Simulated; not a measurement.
# Au2Nd2, PBE: a self-consistent calculation at fixed positions

Program: an electronic-structure code (development build), plane waves with its own PAW datasets. The cell is disordered. It was generated, and needn't be a real material.

## Input

Lengths are in Å, energies in eV and positions fractional. Keys for the starting density, mixing and convergence are left out.

```yaml
crystal:
  lattice:
    - [4.095091, 0.016395, 0.426645]
    - [0.613164, 4.923864, -0.068913]
    - [0.438827, -0.800277, 4.530531]
  atoms:
    - { symbol: Au, position: [0.411538, 0.188264, 0.817621] }
    - { symbol: Au, position: [0.804684, 0.242477, 0.152467] }
    - { symbol: Nd, position: [0.341028, 0.872717, 0.271031] }
    - { symbol: Nd, position: [0.896922, 0.551933, 0.693832] }
kpoints:
  mp_grid: { grid: [5, 4, 4], shift: [0.5, 0.0, 0.5] }
magnetization:
  spin_polarized: false
scf:
  occupations: { method: fermi_dirac, width: 0.0823 }
  lower_state_search: "off"
hamiltonian:
  pseudopotentials: { kind: paw }
  xc: pbe
basis:
  ecutwfc: 420
```

## Result

- Free energy: -40958.1010 eV per cell, -10239.5253 eV per atom (its zero depends on the PAW datasets)
- Energy extrapolated to zero smearing: -40957.7234 eV per cell
- Valence electrons: 66
- k-points at the start of the run: 40
- Spin: not polarised

Electrons near each atom are the smooth valence density's integral over a sphere (radii in Å: Au 1.40, Nd 1.40). The spheres may overlap, only waves up to 11 Å⁻¹ are summed, and the values aren't ionic charges.

| Atom | Electrons |
|---|---|
| Au 1 | 18.21 |
| Au 2 | 18.21 |
| Nd 3 | 11.74 |
| Nd 4 | 11.75 |

Long-wave Fourier components of the smooth valence density, as its integral over the cell times exp(-iG·r), in electrons:

| h k l | d, Å | Re | Im |
|---|---|---|---|
| 0 1 0 | 4.820 | 4.11 | -19.6 |
| 0 0 1 | 4.438 | 10.3 | 0.90 |
| 1 0 0 | 3.983 | -5.11 | 3.86 |
| 0 1 -1 | 3.657 | 0.70 | -5.89 |
| 1 0 1 | 3.358 | 2.13 | -0.48 |
| 1 1 0 | 3.354 | -3.53 | -5.88 |
| 0 1 1 | 2.977 | 6.59 | -19.0 |
| 1 -1 0 | 2.848 | -17.8 | -13.0 |
| 1 -1 1 | 2.775 | 13.4 | 12.3 |
| 1 1 1 | 2.736 | -8.11 | -20.5 |
| 1 0 -1 | 2.682 | -8.03 | 6.62 |
| 1 1 -1 | 2.619 | 15.3 | 23.5 |
| 0 2 0 | 2.410 | -12.1 | -5.46 |
| 0 2 -1 | 2.326 | -20.6 | -7.51 |

This state isn't known to be the ground state.
